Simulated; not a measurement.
# Ta2Te8, PBE: a self-consistent calculation at fixed positions

Program: an electronic-structure code (development build), plane waves with its own PAW datasets. The cell is a known structure type with other elements put in, then strained and with its atoms displaced. It was generated, and needn't be a real material.

## Input

Lengths are in Å, energies in eV and positions fractional. Keys for the starting density, mixing and convergence are left out.

```yaml
crystal:
  lattice:
    - [6.562167, -0.020325, 0.08644]
    - [-0.020325, 6.582169, 0.086037]
    - [0.090936, 0.090511, 6.892162]
  atoms:
    - { symbol: Ta, position: [0.990227, 0.975302, 0.193548] }
    - { symbol: Ta, position: [0.056974, 0.014713, 0.749908] }
    - { symbol: Te, position: [0.141918, 0.291976, 0.008665] }
    - { symbol: Te, position: [0.706176, 0.130068, 0.044188] }
    - { symbol: Te, position: [0.845617, 0.658687, 0.015534] }
    - { symbol: Te, position: [0.337521, 0.852962, 0.990698] }
    - { symbol: Te, position: [0.827476, 0.339376, 0.515352] }
    - { symbol: Te, position: [0.316263, 0.184204, 0.489062] }
    - { symbol: Te, position: [0.140977, 0.641703, 0.492188] }
    - { symbol: Te, position: [0.673708, 0.881053, 0.495544] }
kpoints:
  mp_grid: { grid: [3, 3, 3], shift: [0.0, 0.5, 0.5] }
magnetization:
  spin_polarized: false
scf:
  occupations: { method: fermi_dirac }
  lower_state_search: "off"
hamiltonian:
  pseudopotentials: { kind: paw }
  xc: pbe
basis:
  ecutwfc: 420
```

## Result

- Free energy: -75703.2408 eV per cell, -7570.3241 eV per atom (its zero depends on the PAW datasets)
- Energy extrapolated to zero smearing: -75703.1464 eV per cell
- Valence electrons: 154
- k-points at the start of the run: 14
- Spin: not polarised

Electrons near each atom are the smooth valence density's integral over a sphere (radii in Å: Ta 1.40, Te 1.40). The spheres may overlap, only waves up to 11 Å⁻¹ are summed, and the values aren't ionic charges.

| Atom | Electrons |
|---|---|
| Ta 1 | 11.52 |
| Ta 2 | 11.14 |
| Te 3 | 14.27 |
| Te 4 | 14.30 |
| Te 5 | 14.12 |
| Te 6 | 14.17 |
| Te 7 | 14.01 |
| Te 8 | 14.10 |
| Te 9 | 14.04 |
| Te 10 | 14.02 |

Long-wave Fourier components of the smooth valence density, as its integral over the cell times exp(-iG·r), in electrons:

| h k l | d, Å | Re | Im |
|---|---|---|---|
| 0 0 1 | 6.889 | 3.41 | -5.20 |
| 0 1 0 | 6.580 | 28.3 | -4.34 |
| 1 0 0 | 6.560 | 30.2 | 0.15 |
| 0 1 1 | 4.822 | 10.0 | 2.61 |
| 1 0 1 | 4.815 | 12.0 | 0.76 |
| 0 1 -1 | 4.697 | 8.85 | 5.16 |
| 1 0 -1 | 4.689 | -0.73 | 0.61 |
| 1 -1 0 | 4.662 | -5.79 | 1.54 |
| 1 1 0 | 4.630 | -10.4 | -2.09 |
| 1 1 1 | 3.911 | 15.3 | -8.40 |
| 1 -1 1 | 3.861 | 7.25 | 1.05 |
| 1 -1 -1 | 3.860 | 2.70 | 0.30 |
| 1 1 -1 | 3.778 | -4.89 | -11.4 |
| 0 0 2 | 3.444 | 67.8 | -11.4 |

This state isn't known to be the ground state.
